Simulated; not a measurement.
# MnCo2Sn, a composed functional: a self-consistent calculation at fixed positions

Program: an electronic-structure code (development build), plane waves with its own PAW datasets. The cell is a known structure type with other elements put in, at an estimated volume. It was generated, and needn't be a real material.

## Input

Lengths are in Å, energies in eV and positions fractional. Keys for the starting density, mixing and convergence are left out.

```yaml
crystal:
  lattice:
    - [0.0, 3.02197, 3.02197]
    - [3.02197, 0.0, 3.02197]
    - [3.02197, 3.02197, 0.0]
  atoms:
    - { symbol: Mn, position: [0.5, 0.5, 0.5] }
    - { symbol: Co, position: [0.75, 0.75, 0.75] }
    - { symbol: Sn, position: [0.0, 0.0, 0.0] }
    - { symbol: Co, position: [0.25, 0.25, 0.25] }
kpoints:
  mp_grid: { grid: [3, 3, 3], shift: [0, 0, 0] }
magnetization:
  spin_polarized: false
scf:
  occupations: { method: fermi_dirac }
hamiltonian:
  pseudopotentials: { kind: paw }
  xc:
    exchange: pbe
    correlation: pbe
    exx: { coeff: 0.471, omega: 0.272 }
basis:
  ecutwfc: 420
```

## Result

The hybrid ran on the mesh above. Its free energy and density were then corrected to a 5×5×5 mesh, by adding the change that a PBE run showed between the two meshes.

- Free energy: -20168.1182 eV per cell, -5042.0295 eV per atom (its zero depends on the PAW datasets)
- Valence electrons: 63
- k-points at the start of the run: 4
- Spin: not polarised

Electrons near each atom are the smooth valence density's integral over a sphere (radii in Å: Mn 1.40, Co 1.39, Sn 1.40). The spheres may overlap, only waves up to 11 Å⁻¹ are summed, and the values aren't ionic charges.

| Atom | Electrons |
|---|---|
| Mn 1 | 14.37 |
| Co 2 | 16.88 |
| Sn 3 | 12.54 |
| Co 4 | 16.88 |

Long-wave Fourier components of the smooth valence density, as its integral over the cell times exp(-iG·r), in electrons:

| h k l | d, Å | Re | Im |
|---|---|---|---|
| 0 0 1 | 3.490 | -2.06 | 0.00 |
| 0 1 0 | 3.490 | -2.06 | 0.00 |
| 1 0 0 | 3.490 | -2.06 | 0.00 |
| 1 1 1 | 3.490 | -2.06 | 0.00 |
| 0 1 1 | 3.022 | -6.95 | 0.00 |
| 1 0 1 | 3.022 | -6.95 | 0.00 |
| 1 1 0 | 3.022 | -6.95 | 0.00 |
| 0 1 -1 | 2.137 | 33.9 | 0.00 |
| 1 0 -1 | 2.137 | 33.9 | 0.00 |
| 1 1 2 | 2.137 | 33.9 | 0.00 |
| 1 -1 0 | 2.137 | 33.9 | 0.00 |
| 1 2 1 | 2.137 | 33.9 | 0.00 |
| 2 1 1 | 2.137 | 33.9 | 0.00 |
| 0 1 2 | 1.822 | -2.17 | 0.00 |

This state isn't known to be the ground state.
